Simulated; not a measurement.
# BaF6Cr, PBE: a self-consistent calculation at fixed positions

Program: an electronic-structure code (development build), plane waves with its own PAW datasets. The cell is strained, with displaced atoms. It was generated, and needn't be a real material.

## Input

Lengths are in Å, energies in eV and positions fractional. Keys for the starting density, mixing and convergence are left out.

```yaml
crystal:
  lattice:
    - [3.569706, 2.225278, 2.429699]
    - [-3.616662, 2.159489, 2.560518]
    - [-0.080453, -4.301433, 2.421009]
  atoms:
    - { symbol: Ba, position: [0.496437, 0.498626, 0.494463] }
    - { symbol: F, position: [0.248526, 0.902027, 0.259573] }
    - { symbol: F, position: [0.273035, 0.2534, 0.905993] }
    - { symbol: F, position: [0.909135, 0.262012, 0.264524] }
    - { symbol: F, position: [0.731913, 0.102478, 0.731774] }
    - { symbol: F, position: [0.093423, 0.738505, 0.739057] }
    - { symbol: F, position: [0.753375, 0.743188, 0.102787] }
    - { symbol: Cr, position: [0.00941, 0.996458, 0.999585] }
kpoints:
  mp_grid: { grid: [4, 4, 4], shift: [0.5, 0.5, 0.5] }
magnetization:
  spin_polarized: true
  magnetic_field: -5.84
scf:
  occupations: { method: fermi_dirac, width: 0.0134 }
hamiltonian:
  pseudopotentials: { kind: paw }
  xc: pbe
basis:
  ecutwfc: 420
```

## Result

- Free energy: -14185.1845 eV per cell, -1773.1481 eV per atom (its zero depends on the PAW datasets)
- Energy extrapolated to zero smearing: -14185.1840 eV per cell
- Valence electrons: 66
- k-points at the start of the run: 32
- Spin: collinear
- Total spin moment of the cell: about -2.0 μB

Electrons near each atom are the smooth valence density's integral over a sphere (radii in Å: Ba 1.40, F 0.96, Cr 1.40). The spheres may overlap, only waves up to 11 Å⁻¹ are summed, and the values aren't ionic charges. The spin moments are the program's own, from other spheres that don't overlap.

| Atom | Electrons | Spin moment, μB |
|---|---|---|
| Ba 1 | 7.30 | 0.00 |
| F 2 | 6.76 | -0.01 |
| F 3 | 6.70 | -0.02 |
| F 4 | 6.70 | -0.01 |
| F 5 | 6.70 | 0.01 |
| F 6 | 6.72 | -0.02 |
| F 7 | 6.70 | -0.02 |
| Cr 8 | 15.17 | -1.50 |

Long-wave Fourier components of the smooth valence density, as its integral over the cell times exp(-iG·r), in electrons:

| h k l | d, Å | Re | Im |
|---|---|---|---|
| 0 1 0 | 4.872 | 14.2 | 0.00 |
| 0 0 1 | 4.827 | 13.6 | -0.48 |
| 1 0 0 | 4.767 | 14.5 | -0.81 |
| 1 0 -1 | 3.738 | 12.0 | 0.13 |
| 0 1 -1 | 3.677 | 11.7 | 0.21 |
| 1 -1 0 | 3.591 | 11.7 | -2.34 |
| 1 1 0 | 3.249 | 13.8 | 0.85 |
| 0 1 1 | 3.225 | 14.3 | 0.55 |
| 1 0 1 | 3.127 | 13.3 | -2.08 |
| 1 1 -1 | 2.998 | 15.0 | 0.20 |
| 1 -1 -1 | 2.934 | 15.1 | -0.87 |
| 1 -1 1 | 2.831 | 15.8 | -2.90 |
| 1 1 1 | 2.469 | -20.0 | -0.04 |
| 0 2 0 | 2.436 | -6.13 | 0.14 |

This state isn't known to be the ground state.
